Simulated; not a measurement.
# Os6F6, a composed functional: a self-consistent calculation at fixed positions

Program: an electronic-structure code (development build), plane waves with its own PAW datasets. The cell is a slab in vacuum. It was generated, and needn't be a real material.

## Input

Lengths are in Å, energies in eV and positions fractional. Keys for the starting density, mixing and convergence are left out.

```yaml
crystal:
  lattice:
    - [2.93515, 0.0, 0.0]
    - [0.965929, 2.989148, 0.0]
    - [0.0, 0.0, 31.99998603]
  atoms:
    - { symbol: Os, position: [0.612259, 0.05982, 0.3557044] }
    - { symbol: Os, position: [0.935317, 0.143559, 0.52316596] }
    - { symbol: Os, position: [0.102878, 0.373015, 0.69205004] }
    - { symbol: Os, position: [0.059464, 0.507769, 0.26562512] }
    - { symbol: Os, position: [0.292064, 0.628892, 0.42595498] }
    - { symbol: Os, position: [0.604538, 0.698688, 0.61215605] }
    - { symbol: F, position: [0.605587, 0.573886, 0.31196706] }
    - { symbol: F, position: [0.722407, 0.748541, 0.47508913] }
    - { symbol: F, position: [0.016203, 0.922704, 0.6384999] }
    - { symbol: F, position: [0.741261, 0.510033, 0.39702656] }
    - { symbol: F, position: [0.961629, 0.695528, 0.56682953] }
    - { symbol: F, position: [0.236079, 0.746875, 0.73437488] }
kpoints:
  mp_grid: { grid: [6, 6, 1], shift: [0.5, 0.5, 0.0] }
magnetization:
  spin_polarized: false
scf:
  occupations: { method: fermi_dirac, width: 0.0443 }
  lower_state_search: "off"
hamiltonian:
  pseudopotentials: { kind: paw }
  xc: { exchange: { b88: 0.27, pbe: 0.73 }, correlation: lyp }
efield:
  axis: 3
  dipole_correction: true
basis:
  ecutwfc: 420
```

## Result

- Free energy: -73107.4708 eV per cell, -6092.2892 eV per atom (its zero depends on the PAW datasets)
- Energy extrapolated to zero smearing: -73107.4138 eV per cell
- Valence electrons: 138
- k-points at the start of the run: 18
- Spin: not polarised

Electrons near each atom are the smooth valence density's integral over a sphere (radii in Å: Os 1.40, F 0.96). The spheres may overlap, only waves up to 11 Å⁻¹ are summed, and the values aren't ionic charges.

| Atom | Electrons |
|---|---|
| Os 1 | 14.93 |
| Os 2 | 14.69 |
| Os 3 | 14.67 |
| Os 4 | 14.50 |
| Os 5 | 16.37 |
| Os 6 | 15.94 |
| F 7 | 6.83 |
| F 8 | 6.75 |
| F 9 | 7.04 |
| F 10 | 7.37 |
| F 11 | 6.96 |
| F 12 | 6.70 |

Long-wave Fourier components of the smooth valence density, as its integral over the cell times exp(-iG·r), in electrons:

| h k l | d, Å | Re | Im |
|---|---|---|---|
| 0 0 1 | 32.000 | -85.7 | -4.64 |
| 0 0 2 | 16.000 | -3.73 | 0.77 |
| 0 0 3 | 10.667 | 31.5 | 2.41 |
| 0 0 4 | 8.000 | -4.53 | 2.33 |
| 0 0 5 | 6.400 | -7.17 | -4.32 |
| 0 0 6 | 5.333 | -8.50 | -3.45 |
| 0 0 7 | 4.571 | 10.0 | 9.01 |
| 0 0 8 | 4.000 | 9.22 | -4.07 |
| 0 0 9 | 3.556 | -15.4 | 1.02 |
| 0 0 10 | 3.200 | 0.95 | -10.5 |
| 0 1 0 | 2.989 | -17.2 | 19.2 |
| 0 1 1 | 2.976 | 0.83 | -5.60 |
| 0 1 -1 | 2.976 | 8.34 | -22.0 |
| 0 1 2 | 2.938 | 15.9 | -0.12 |

This state isn't known to be the ground state.
